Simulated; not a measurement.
# Te2K2H2, PBE: a self-consistent calculation at fixed positions

Program: an electronic-structure code (development build), plane waves with its own PAW datasets. The cell is a known structure type with other elements put in, then strained and with its atoms displaced. It was generated, and needn't be a real material.

## Input

Lengths are in Å, energies in eV and positions fractional. Keys for the starting density, mixing and convergence are left out.

```yaml
crystal:
  lattice:
    - [4.58253, 0.001118, -0.05822]
    - [0.001116, 4.567593, 0.02591]
    - [1.738837, 0.043591, 7.575936]
  atoms:
    - { symbol: Te, position: [0.913518, 0.285407, 0.235223] }
    - { symbol: Te, position: [0.064344, 0.746157, 0.784051] }
    - { symbol: K, position: [0.508915, 0.221476, 0.826277] }
    - { symbol: K, position: [0.519113, 0.74572, 0.154153] }
    - { symbol: H, position: [0.646972, 0.236427, 0.388843] }
    - { symbol: H, position: [0.334846, 0.763892, 0.600301] }
kpoints:
  mp_grid: { grid: [4, 4, 3], shift: [0.0, 0.5, 0.5] }
magnetization:
  spin_polarized: false
scf:
  occupations: { method: fermi_dirac }
  lower_state_search: "off"
hamiltonian:
  pseudopotentials: { kind: paw }
  xc: pbe
basis:
  ecutwfc: 420
```

## Result

- Free energy: -17068.4883 eV per cell, -2844.7481 eV per atom (its zero depends on the PAW datasets)
- Energy extrapolated to zero smearing: -17068.4883 eV per cell
- Valence electrons: 52
- k-points at the start of the run: 24
- Spin: not polarised

Electrons near each atom are the smooth valence density's integral over a sphere (radii in Å: Te 1.40, K 1.40, H 0.66). The spheres may overlap, only waves up to 11 Å⁻¹ are summed, and the values aren't ionic charges.

| Atom | Electrons |
|---|---|
| Te 1 | 14.41 |
| Te 2 | 14.29 |
| K 3 | 7.90 |
| K 4 | 7.92 |
| H 5 | 0.75 |
| H 6 | 0.65 |

Long-wave Fourier components of the smooth valence density, as its integral over the cell times exp(-iG·r), in electrons:

| h k l | d, Å | Re | Im |
|---|---|---|---|
| 0 0 1 | 7.597 | 11.2 | 0.17 |
| 0 1 0 | 4.567 | -1.89 | 0.39 |
| 1 0 0 | 4.479 | 8.14 | 2.66 |
| 1 0 1 | 4.274 | 9.38 | 0.41 |
| 0 1 1 | 3.934 | -12.8 | 5.42 |
| 0 1 -1 | 3.895 | 12.9 | -1.29 |
| 0 0 2 | 3.799 | -26.9 | 1.97 |
| 1 0 -1 | 3.545 | -13.1 | 0.06 |
| 1 0 2 | 3.256 | -10.0 | 0.75 |
| 1 -1 0 | 3.201 | -12.7 | -1.87 |
| 1 1 0 | 3.195 | 6.79 | -0.22 |
| 1 1 1 | 3.128 | -26.5 | 0.72 |
| 1 -1 1 | 3.114 | 23.0 | 0.49 |
| 0 1 2 | 2.937 | 6.13 | 2.68 |

This state isn't known to be the ground state.
